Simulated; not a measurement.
# Be2C, r2SCAN: a self-consistent calculation at fixed positions

Program: an electronic-structure code (development build), plane waves with its own PAW datasets. The cell matches entry 9009053 of the Crystallography Open Database, at 1.023 times its volume per atom.

## Input

Lengths are in Å, energies in eV and positions fractional. Keys for the starting density, mixing and convergence are left out.

```yaml
crystal:
  lattice:
    - [0.0, 2.181247, 2.181247]
    - [2.181247, 0.0, 2.181247]
    - [2.181247, 2.181247, 0.0]
  atoms:
    - { symbol: Be, position: [0.25, 0.25, 0.25] }
    - { symbol: Be, position: [0.75, 0.75, 0.75] }
    - { symbol: C, position: [0.0, 0.0, 0.0] }
kpoints:
  mp_grid: { grid: [7, 7, 7], shift: [0.0, 0.0, 0.0] }
magnetization:
  spin_polarized: false
scf:
  occupations: { method: fermi_dirac, width: 0.0878 }
  lower_state_search: "off"
hamiltonian:
  pseudopotentials: { kind: paw }
  xc: r2scan
basis:
  ecutwfc: 500
```

## Result

- Free energy: -439.1960 eV per cell, -146.3987 eV per atom (its zero depends on the PAW datasets)
- Energy extrapolated to zero smearing: -439.1960 eV per cell
- Valence electrons: 8
- k-points at the start of the run: 20
- Spin: not polarised

Electrons near each atom are the smooth valence density's integral over a sphere (radii in Å: Be 1.31, C 1.06). The spheres may overlap, only waves up to 11 Å⁻¹ are summed, and the values aren't ionic charges.

| Atom | Electrons |
|---|---|
| Be 1 | 3.05 |
| Be 2 | 3.05 |
| C 3 | 4.18 |

Long-wave Fourier components of the smooth valence density, as its integral over the cell times exp(-iG·r), in electrons:

| h k l | d, Å | Re | Im |
|---|---|---|---|
| 1 1 1 | 2.519 | 2.04 | 0.00 |
| 0 0 1 | 2.519 | 2.04 | 0.00 |
| 0 1 0 | 2.519 | 2.04 | 0.00 |
| 1 0 0 | 2.519 | 2.04 | 0.00 |
| 0 1 1 | 2.181 | 1.19 | 0.00 |
| 1 0 1 | 2.181 | 1.19 | 0.00 |
| 1 1 0 | 2.181 | 1.19 | 0.00 |
| 1 1 2 | 1.542 | 0.36 | 0.00 |
| 1 2 1 | 1.542 | 0.36 | 0.00 |
| 1 -1 0 | 1.542 | 0.36 | 0.00 |
| 2 1 1 | 1.542 | 0.36 | 0.00 |
| 0 1 -1 | 1.542 | 0.36 | 0.00 |
| 1 0 -1 | 1.542 | 0.36 | 0.00 |
| 1 -1 1 | 1.315 | 0.15 | 0.00 |

This state isn't known to be the ground state.
